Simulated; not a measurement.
# BaSnAg2Se4, PBE: a self-consistent calculation at fixed positions

Program: an electronic-structure code (development build), plane waves with its own PAW datasets. The cell is strained, with displaced atoms. It was generated, and needn't be a real material.

## Input

Lengths are in Å, energies in eV and positions fractional. Keys for the starting density, mixing and convergence are left out.

```yaml
crystal:
  lattice:
    - [-3.557898, 3.759732, 4.214691]
    - [3.532273, -3.743063, 4.177828]
    - [3.542303, 3.728267, -4.199697]
  atoms:
    - { symbol: Ba, position: [0.983049, 0.964694, 0.976679] }
    - { symbol: Sn, position: [0.521713, 0.528628, 0.046813] }
    - { symbol: Ag, position: [0.676393, 0.189243, 0.498183] }
    - { symbol: Ag, position: [0.298331, 0.828156, 0.508402] }
    - { symbol: Se, position: [0.507478, 0.535765, 0.406262] }
    - { symbol: Se, position: [0.13373, 0.117231, 0.599562] }
    - { symbol: Se, position: [0.469461, 0.877928, 0.042877] }
    - { symbol: Se, position: [0.891094, 0.493665, 0.006513] }
kpoints:
  mp_grid: { grid: [3, 4, 4], shift: [0.5, 0.0, 0.0] }
magnetization:
  spin_polarized: false
scf:
  occupations: { method: fermi_dirac }
  lower_state_search: "off"
hamiltonian:
  pseudopotentials: { kind: paw }
  xc: pbe
basis:
  ecutwfc: 420
```

## Result

- Free energy: -49036.3636 eV per cell, -6129.5455 eV per atom (its zero depends on the PAW datasets)
- Energy extrapolated to zero smearing: -49036.3594 eV per cell
- Valence electrons: 126
- k-points at the start of the run: 26
- Spin: not polarised

Electrons near each atom are the smooth valence density's integral over a sphere (radii in Å: Ba 1.40, Sn 1.40, Ag 1.40, Se 1.40). The spheres may overlap, only waves up to 11 Å⁻¹ are summed, and the values aren't ionic charges.

| Atom | Electrons |
|---|---|
| Ba 1 | 7.34 |
| Sn 2 | 12.36 |
| Ag 3 | 18.08 |
| Ag 4 | 18.11 |
| Se 5 | 15.14 |
| Se 6 | 15.09 |
| Se 7 | 15.19 |
| Se 8 | 15.04 |

Long-wave Fourier components of the smooth valence density, as its integral over the cell times exp(-iG·r), in electrons:

| h k l | d, Å | Re | Im |
|---|---|---|---|
| 1 0 0 | 5.598 | -24.6 | -2.34 |
| 0 1 -1 | 5.576 | -29.0 | 1.99 |
| 1 0 -1 | 5.425 | 2.37 | -3.19 |
| 0 1 0 | 5.393 | 2.19 | 5.62 |
| 1 -1 0 | 5.153 | -9.95 | -4.42 |
| 0 0 1 | 5.132 | -11.1 | -5.41 |
| 1 1 -1 | 4.196 | -35.6 | -0.99 |
| 1 -1 1 | 3.744 | 6.22 | 2.96 |
| 1 -1 -1 | 3.537 | -1.67 | 0.99 |
| 2 0 -1 | 3.265 | 28.5 | 39.6 |
| 1 1 -2 | 3.251 | 35.0 | -31.0 |
| 1 1 0 | 3.246 | 25.8 | -32.5 |
| 0 2 -1 | 3.242 | 25.2 | 30.0 |
| 2 -1 0 | 3.090 | 6.67 | -23.0 |

This state isn't known to be the ground state.
